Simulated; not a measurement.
# Os4In2Sr4, r2SCAN +U: a self-consistent calculation at fixed positions

Program: an electronic-structure code (development build), plane waves with its own PAW datasets. The cell is a known structure type with other elements put in, then strained and with its atoms displaced. It was generated, and needn't be a real material.

## Input

Lengths are in Å, energies in eV and positions fractional. Keys for the starting density, mixing and convergence are left out.

```yaml
crystal:
  lattice:
    - [4.979388, 2.960252, -0.052878]
    - [5.053813, -3.087829, -0.037877]
    - [1.919958, -0.003258, -8.123949]
  atoms:
    - { symbol: Os, position: [0.267683, 0.00367, 0.008078] }
    - { symbol: Os, position: [0.000267, 0.730549, 0.495559] }
    - { symbol: Os, position: [0.728432, 0.0113, 0.008981] }
    - { symbol: Os, position: [0.990315, 0.262564, 0.501721] }
    - { symbol: In, position: [0.120542, 0.874052, 0.758828] }
    - { symbol: In, position: [0.860913, 0.130572, 0.246736] }
    - { symbol: Sr, position: [0.490029, 0.218148, 0.643123] }
    - { symbol: Sr, position: [0.786398, 0.516588, 0.859031] }
    - { symbol: Sr, position: [0.510966, 0.787198, 0.360644] }
    - { symbol: Sr, position: [0.217498, 0.488549, 0.14475] }
kpoints:
  mp_grid: { grid: [4, 4, 3], shift: [0.5, 0.5, 0.0] }
magnetization:
  spin_polarized: false
scf:
  occupations: { method: fermi_dirac, width: 0.1325 }
  lower_state_search: "off"
hamiltonian:
  pseudopotentials: { kind: paw }
  xc: r2scan
  hubbard:
    projectors: all-electron-ortho-atomic
    sites: [{ species: Os, l: d, u_eff: 2.64 }]
basis:
  ecutwfc: 500
```

## Result

- Free energy: -71022.0621 eV per cell, -7102.2062 eV per atom (its zero depends on the PAW datasets)
- Energy extrapolated to zero smearing: -71021.8860 eV per cell
- Valence electrons: 130
- k-points at the start of the run: 24
- Spin: not polarised

Electrons near each atom are the smooth valence density's integral over a sphere (radii in Å: Os 1.40, In 1.40, Sr 1.40). The spheres may overlap, only waves up to 11 Å⁻¹ are summed, and the values aren't ionic charges.

| Atom | Electrons |
|---|---|
| Os 1 | 14.81 |
| Os 2 | 14.76 |
| Os 3 | 14.86 |
| Os 4 | 14.78 |
| In 5 | 11.66 |
| In 6 | 11.75 |
| Sr 7 | 8.11 |
| Sr 8 | 8.10 |
| Sr 9 | 8.12 |
| Sr 10 | 8.11 |

Eigenvalues of the Hubbard occupation matrices (for one spin):

- Os 1 5d: 0.60 0.64 0.79 0.87 0.89
- Os 2 5d: 0.62 0.64 0.79 0.87 0.89
- Os 3 5d: 0.61 0.66 0.78 0.87 0.89
- Os 4 5d: 0.62 0.65 0.78 0.87 0.89

Long-wave Fourier components of the smooth valence density, as its integral over the cell times exp(-iG·r), in electrons:

| h k l | d, Å | Re | Im |
|---|---|---|---|
| 0 0 1 | 8.106 | 0.71 | -1.86 |
| 0 1 0 | 5.197 | 27.0 | -1.34 |
| 1 0 0 | 5.080 | 26.0 | 1.59 |
| 1 1 0 | 4.870 | 7.96 | 1.10 |
| 1 1 1 | 4.700 | 0.64 | 0.34 |
| 0 1 1 | 4.642 | 13.3 | -1.98 |
| 1 0 1 | 4.578 | -12.4 | -0.14 |
| 0 1 -1 | 4.150 | 21.7 | 0.30 |
| 1 0 -1 | 4.074 | -21.2 | -1.66 |
| 0 0 2 | 4.053 | 22.7 | -1.33 |
| 1 1 -1 | 3.794 | -0.80 | 0.13 |
| 1 1 2 | 3.562 | 0.72 | -1.09 |
| 0 1 2 | 3.405 | -4.27 | -2.28 |
| 1 0 2 | 3.388 | -1.59 | 1.29 |

This state isn't known to be the ground state.
